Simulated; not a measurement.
# LaFeGe3, r2SCAN: a self-consistent calculation at fixed positions

Program: an electronic-structure code (development build), plane waves with its own PAW datasets. The cell is strained, with displaced atoms. It was generated, and needn't be a real material.

## Input

Lengths are in Å, energies in eV and positions fractional. Keys for the starting density, mixing and convergence are left out.

```yaml
crystal:
  lattice:
    - [-0.016978, 4.43014, 0.01638]
    - [4.311635, -0.016978, -0.0447]
    - [2.198379, 2.187874, -4.950795]
  atoms:
    - { symbol: La, position: [0.966635, 0.01252, 0.980816] }
    - { symbol: Fe, position: [0.619399, 0.639775, 0.664619] }
    - { symbol: Ge, position: [0.464008, 0.455058, 0.12042] }
    - { symbol: Ge, position: [0.8489, 0.239872, 0.490049] }
    - { symbol: Ge, position: [0.287831, 0.761117, 0.443156] }
kpoints:
  mp_grid: { grid: [5, 5, 4], shift: [0.0, 0.0, 0.5] }
magnetization:
  spin_polarized: false
scf:
  occupations: { method: cold, width: 0.2498 }
  lower_state_search: "off"
hamiltonian:
  pseudopotentials: { kind: paw }
  xc: r2scan
basis:
  ecutwfc: 500
```

## Result

- Free energy: -23660.3476 eV per cell, -4732.0695 eV per atom (its zero depends on the PAW datasets)
- Energy extrapolated to zero smearing: -23660.3611 eV per cell
- Valence electrons: 69
- k-points at the start of the run: 50
- Spin: not polarised

Electrons near each atom are the smooth valence density's integral over a sphere (radii in Å: La 1.40, Fe 1.40, Ge 1.40). The spheres may overlap, only waves up to 11 Å⁻¹ are summed, and the values aren't ionic charges.

| Atom | Electrons |
|---|---|
| La 1 | 8.24 |
| Fe 2 | 16.06 |
| Ge 3 | 13.19 |
| Ge 4 | 13.10 |
| Ge 5 | 13.12 |

Long-wave Fourier components of the smooth valence density, as the integral over the cell of the density times exp(-iG·r), in electrons:

| h k l | d, Å | Re | Im |
|---|---|---|---|
| 0 0 1 | 4.936 | -14.4 | -0.16 |
| 1 0 0 | 4.053 | -10.9 | 6.08 |
| 1 0 1 | 4.031 | -14.0 | -3.73 |
| 0 1 1 | 3.981 | -6.64 | -6.74 |
| 0 1 0 | 3.921 | -11.7 | 6.55 |
| 1 -1 0 | 3.101 | 8.11 | 10.1 |
| 1 1 1 | 3.078 | 5.38 | 8.23 |
| 1 0 -1 | 2.651 | 7.65 | -3.74 |
| 1 -1 -1 | 2.650 | 20.1 | -14.0 |
| 0 1 2 | 2.642 | 6.72 | 9.37 |
| 1 0 2 | 2.632 | 18.6 | 13.2 |
| 1 1 2 | 2.623 | 14.9 | -1.10 |
| 1 -1 1 | 2.603 | 18.2 | -0.53 |
| 1 1 0 | 2.600 | 26.1 | -13.1 |

This state isn't known to be the ground state. Spin polarisation was switched off, and a magnetic state may lie much lower.
